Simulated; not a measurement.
# Zr2Te8Pd2, r2SCAN: a self-consistent calculation at fixed positions

Program: an electronic-structure code (development build), plane waves with its own PAW datasets. The cell is a known structure type with other elements put in, at an estimated volume. It was generated, and needn't be a real material.

## Input

Lengths are in Å, energies in eV and positions fractional. Keys for the starting density, mixing and convergence are left out.

```yaml
crystal:
  lattice:
    - [6.304325, 0.0, 0.0]
    - [0.0, 6.304325, 0.0]
    - [0.0, 0.0, 8.636778]
  atoms:
    - { symbol: Zr, position: [0.25, 0.25, 0.5] }
    - { symbol: Zr, position: [0.75, 0.75, 0.5] }
    - { symbol: Te, position: [0.60683, 0.10683, 0.30605] }
    - { symbol: Te, position: [0.39317, 0.60683, 0.30605] }
    - { symbol: Te, position: [0.89317, 0.39317, 0.30605] }
    - { symbol: Te, position: [0.10683, 0.89317, 0.30605] }
    - { symbol: Te, position: [0.60683, 0.39317, 0.69395] }
    - { symbol: Te, position: [0.39317, 0.89317, 0.69395] }
    - { symbol: Te, position: [0.89317, 0.10683, 0.69395] }
    - { symbol: Te, position: [0.10683, 0.60683, 0.69395] }
    - { symbol: Pd, position: [0.25, 0.25, 0.0] }
    - { symbol: Pd, position: [0.75, 0.75, 0.0] }
kpoints:
  mp_grid: { grid: [3, 3, 2], shift: [0.0, 0.0, 0.5] }
magnetization:
  spin_polarized: false
scf:
  occupations: { method: fermi_dirac, width: 0.0215 }
  lower_state_search: "off"
hamiltonian:
  pseudopotentials: { kind: paw }
  xc: r2scan
basis:
  ecutwfc: 500
```

## Result

- Free energy: -78319.7975 eV per cell, -6526.6498 eV per atom (its zero depends on the PAW datasets)
- Energy extrapolated to zero smearing: -78319.7965 eV per cell
- Valence electrons: 188
- k-points at the start of the run: 3
- Spin: not polarised

Electrons near each atom are the smooth valence density's integral over a sphere (radii in Å: Zr 1.40, Te 1.40, Pd 1.40). The spheres may overlap, only waves up to 11 Å⁻¹ are summed, and the values aren't ionic charges.

| Atom | Electrons |
|---|---|
| Zr 1 | 10.02 |
| Zr 2 | 10.02 |
| Te 3 | 14.28 |
| Te 4 | 14.28 |
| Te 5 | 14.28 |
| Te 6 | 14.28 |
| Te 7 | 14.28 |
| Te 8 | 14.28 |
| Te 9 | 14.28 |
| Te 10 | 14.28 |
| Pd 11 | 16.95 |
| Pd 12 | 16.95 |

Long-wave Fourier components of the smooth valence density, as its integral over the cell times exp(-iG·r), in electrons:

| h k l | d, Å | Re | Im |
|---|---|---|---|
| 0 0 1 | 8.637 | -28.2 | 0.00 |
| 1 1 0 | 4.458 | -8.32 | 0.00 |
| 1 -1 0 | 4.458 | 8.32 | 0.00 |
| 0 0 2 | 4.318 | -27.5 | 0.00 |
| 1 1 1 | 3.961 | -24.8 | 0.00 |
| 1 1 -1 | 3.961 | -24.8 | 0.00 |
| 1 -1 1 | 3.961 | 24.8 | 0.00 |
| 1 -1 -1 | 3.961 | 24.8 | 0.00 |
| 0 2 0 | 3.152 | -18.8 | 0.00 |
| 2 0 0 | 3.152 | -18.8 | 0.00 |
| 1 1 2 | 3.102 | -58.9 | 0.00 |
| 1 1 -2 | 3.102 | -58.9 | 0.00 |
| 1 -1 2 | 3.102 | 58.9 | 0.00 |
| 1 -1 -2 | 3.102 | 58.9 | 0.00 |

This state isn't known to be the ground state.
